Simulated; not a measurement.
# Rb2Cl6V2, PBE: a self-consistent calculation at fixed positions

Program: an electronic-structure code (development build), plane waves with its own PAW datasets. The cell is a slab in vacuum. It was generated, and needn't be a real material.

## Input

Lengths are in Å, energies in eV and positions fractional. Keys for the starting density, mixing and convergence are left out.

```yaml
crystal:
  lattice:
    - [7.138616, 0.0, 0.0]
    - [-3.651565, -6.195036, 0.0]
    - [0.0, 0.0, 13.950893]
  atoms:
    - { symbol: Rb, position: [0.666712, 0.330457, 0.052747] }
    - { symbol: Rb, position: [0.330817, 0.66385, 0.265038] }
    - { symbol: Cl, position: [0.332935, 0.170169, 0.266576] }
    - { symbol: Cl, position: [0.162854, 0.837327, 0.054945] }
    - { symbol: Cl, position: [0.839817, 0.676967, 0.270325] }
    - { symbol: Cl, position: [0.668942, 0.827507, 0.053426] }
    - { symbol: Cl, position: [0.835386, 0.159962, 0.269567] }
    - { symbol: Cl, position: [0.154032, 0.317856, 0.054787] }
    - { symbol: V, position: [0.002177, 0.002094, 0.159986] }
    - { symbol: V, position: [0.006726, 0.003119, 0.371108] }
kpoints:
  mp_grid: { grid: [3, 3, 1], shift: [0.0, 0.5, 0.0] }
magnetization:
  spin_polarized: false
scf:
  occupations: { method: fermi_dirac }
  lower_state_search: "off"
hamiltonian:
  pseudopotentials: { kind: paw }
  xc: pbe
basis:
  ecutwfc: 420
```

## Result

- Free energy: -18845.9630 eV per cell, -1884.5963 eV per atom (its zero depends on the PAW datasets)
- Energy extrapolated to zero smearing: -18845.6629 eV per cell
- Valence electrons: 86
- k-points at the start of the run: 5
- Spin: not polarised

Electrons near each atom are the smooth valence density's integral over a sphere (radii in Å: Rb 1.40, Cl 1.28, V 1.40). The spheres may overlap, only waves up to 11 Å⁻¹ are summed, and the values aren't ionic charges.

| Atom | Electrons |
|---|---|
| Rb 1 | 7.43 |
| Rb 2 | 7.43 |
| Cl 3 | 6.22 |
| Cl 4 | 6.17 |
| Cl 5 | 6.22 |
| Cl 6 | 6.17 |
| Cl 7 | 6.22 |
| Cl 8 | 6.18 |
| V 9 | 11.86 |
| V 10 | 11.83 |

Long-wave Fourier components of the smooth valence density, as its integral over the cell times exp(-iG·r), in electrons:

| h k l | d, Å | Re | Im |
|---|---|---|---|
| 0 0 1 | 13.951 | 22.5 | -58.2 |
| 0 0 2 | 6.975 | -10.6 | -9.63 |
| 1 -1 0 | 6.221 | 22.7 | -0.17 |
| 0 1 0 | 6.195 | 22.6 | -0.40 |
| 1 0 0 | 6.150 | 22.6 | -0.54 |
| 1 -1 1 | 5.682 | -1.06 | -18.2 |
| 1 -1 -1 | 5.682 | -2.30 | 16.6 |
| 0 1 1 | 5.662 | -1.17 | -18.2 |
| 0 1 -1 | 5.662 | -1.97 | 16.3 |
| 1 0 1 | 5.627 | -2.97 | -16.2 |
| 1 0 -1 | 5.627 | -0.43 | 18.4 |
| 0 0 3 | 4.650 | 16.9 | -6.06 |
| 1 -1 2 | 4.643 | -5.42 | -0.69 |
| 1 -1 -2 | 4.643 | -4.68 | -3.02 |

This state isn't known to be the ground state.
